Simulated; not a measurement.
# ZnAl2Se4, a composed functional: a self-consistent calculation at fixed positions

Program: an electronic-structure code (development build), plane waves with its own PAW datasets. The cell matches entry 1537366 of the Crystallography Open Database, at 0.973 times its volume per atom.

## Input

Lengths are in Å, energies in eV and positions fractional. Keys for the starting density, mixing and convergence are left out.

```yaml
crystal:
  lattice:
    - [0.0, 5.453474, 0.0]
    - [5.453474, 0.0, 0.0]
    - [2.726737, 2.726737, -5.400951]
  atoms:
    - { symbol: Zn, position: [0.0, 0.0, 0.0] }
    - { symbol: Al, position: [0.75, 0.25, 0.5] }
    - { symbol: Se, position: [0.38, 0.39, 0.74] }
    - { symbol: Se, position: [0.61, 0.12, 0.26] }
    - { symbol: Se, position: [0.88, 0.87, 0.74] }
    - { symbol: Se, position: [0.13, 0.62, 0.26] }
    - { symbol: Al, position: [0.5, 0.5, 0.0] }
kpoints:
  mp_grid: { grid: [2, 2, 2], shift: [0, 0, 0] }
magnetization:
  spin_polarized: false
scf:
  occupations: { method: fermi_dirac }
hamiltonian:
  pseudopotentials: { kind: paw }
  xc:
    exchange: pbe
    correlation: pbe
    exx: { coeff: 0.102, omega: 0.255 }
basis:
  ecutwfc: 420
```

## Result

The hybrid ran on the mesh above. Its free energy and density were then corrected to a 4×4×4 mesh, by adding the change that a PBE run showed between the two meshes.

- Free energy: -26278.8778 eV per cell, -3754.1254 eV per atom (its zero depends on the PAW datasets)
- Valence electrons: 82
- k-points at the start of the run: 4
- Spin: not polarised

Electrons near each atom are the smooth valence density's integral over a sphere (radii in Å: Zn 1.40, Al 1.40, Se 1.40). The spheres may overlap, only waves up to 11 Å⁻¹ are summed, and the values aren't ionic charges.

| Atom | Electrons |
|---|---|
| Zn 1 | 11.43 |
| Al 2 | 2.40 |
| Se 3 | 15.24 |
| Se 4 | 15.24 |
| Se 5 | 15.24 |
| Se 6 | 15.24 |
| Al 7 | 2.41 |

Long-wave Fourier components of the smooth valence density, as its integral over the cell times exp(-iG·r), in electrons:

| h k l | d, Å | Re | Im |
|---|---|---|---|
| 0 0 1 | 5.401 | 6.95 | 0.00 |
| 0 1 0 | 4.868 | 7.52 | -0.22 |
| 0 1 1 | 4.868 | 7.52 | 0.22 |
| 1 0 0 | 4.868 | 7.52 | 0.22 |
| 1 0 1 | 4.868 | 7.52 | -0.22 |
| 1 1 1 | 3.856 | 9.31 | 0.00 |
| 1 -1 0 | 3.856 | 9.31 | 0.00 |
| 1 1 0 | 3.138 | 9.75 | 44.8 |
| 1 1 2 | 3.138 | 9.75 | -44.8 |
| 1 -1 1 | 3.138 | 9.75 | 44.8 |
| 1 -1 -1 | 3.138 | 9.75 | -44.8 |
| 0 1 2 | 3.005 | 9.05 | -1.19 |
| 0 1 -1 | 3.005 | 9.05 | 1.19 |
| 1 0 2 | 3.005 | 9.05 | 1.19 |

This state isn't known to be the ground state.
